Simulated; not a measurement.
# C8Ca4, r2SCAN: a self-consistent calculation at fixed positions

Program: an electronic-structure code (development build), plane waves with its own PAW datasets. The cell matches entry 1540818 of the Crystallography Open Database, at 1.000 times its volume per atom.

## Input

Lengths are in Å, energies in eV and positions fractional. Keys for the starting density, mixing and convergence are left out.

```yaml
crystal:
  lattice:
    - [4.22033, 5.91999, 0.0]
    - [4.19967, -5.91999, 0.0]
    - [0.17186, 0.23337, -3.92933]
  atoms:
    - { symbol: C, position: [0.313, 0.061, 0.808] }
    - { symbol: C, position: [0.687, 0.939, 0.192] }
    - { symbol: Ca, position: [0.516, 0.234, 0.283] }
    - { symbol: Ca, position: [0.484, 0.766, 0.717] }
    - { symbol: Ca, position: [0.984, 0.766, 0.217] }
    - { symbol: Ca, position: [0.016, 0.234, 0.783] }
    - { symbol: C, position: [0.19, 0.942, 0.683] }
    - { symbol: C, position: [0.81, 0.058, 0.317] }
    - { symbol: C, position: [0.75, 0.43, 0.683] }
    - { symbol: C, position: [0.25, 0.57, 0.317] }
    - { symbol: C, position: [0.75, 0.57, 0.808] }
    - { symbol: C, position: [0.25, 0.43, 0.192] }
kpoints:
  mp_grid: { grid: [3, 3, 5], shift: [0.0, 0.0, 0.5] }
magnetization:
  spin_polarized: false
scf:
  occupations: { method: fermi_dirac }
  lower_state_search: "off"
hamiltonian:
  pseudopotentials: { kind: paw }
  xc: r2scan
basis:
  ecutwfc: 500
```

## Result

- Free energy: -9297.7190 eV per cell, -774.8099 eV per atom (its zero depends on the PAW datasets)
- Energy extrapolated to zero smearing: -9297.7190 eV per cell
- Valence electrons: 72
- k-points at the start of the run: 23
- Spin: not polarised

Electrons near each atom are the smooth valence density's integral over a sphere (radii in Å: C 1.06, Ca 1.40). The spheres may overlap, only waves up to 11 Å⁻¹ are summed, and the values aren't ionic charges.

| Atom | Electrons |
|---|---|
| C 1 | 4.55 |
| C 2 | 4.55 |
| Ca 3 | 8.41 |
| Ca 4 | 8.41 |
| Ca 5 | 8.39 |
| Ca 6 | 8.39 |
| C 7 | 4.55 |
| C 8 | 4.55 |
| C 9 | 4.60 |
| C 10 | 4.60 |
| C 11 | 4.60 |
| C 12 | 4.60 |

Long-wave Fourier components of the smooth valence density, as its integral over the cell times exp(-iG·r), in electrons:

| h k l | d, Å | Re | Im |
|---|---|---|---|
| 0 1 0 | 6.856 | 3.79 | 0.00 |
| 1 0 0 | 6.851 | -0.14 | 0.00 |
| 1 1 0 | 4.206 | -0.17 | 0.00 |
| 0 0 1 | 3.929 | -0.65 | 0.00 |
| 1 -2 0 | 3.569 | 0.11 | 0.00 |
| 2 -1 0 | 3.567 | 7.46 | 0.00 |
| 1 0 1 | 3.516 | 4.88 | 0.00 |
| 0 2 0 | 3.428 | -9.70 | 0.00 |
| 2 0 0 | 3.425 | 5.37 | 0.00 |
| 0 1 1 | 3.411 | 0.05 | 0.00 |
| 0 1 -1 | 3.408 | -0.10 | 0.00 |
| 1 -1 1 | 3.365 | -1.25 | 0.00 |
| 1 0 -1 | 3.310 | 1.63 | 0.00 |
| 1 -1 -1 | 3.186 | 7.14 | 0.00 |

This state isn't known to be the ground state.
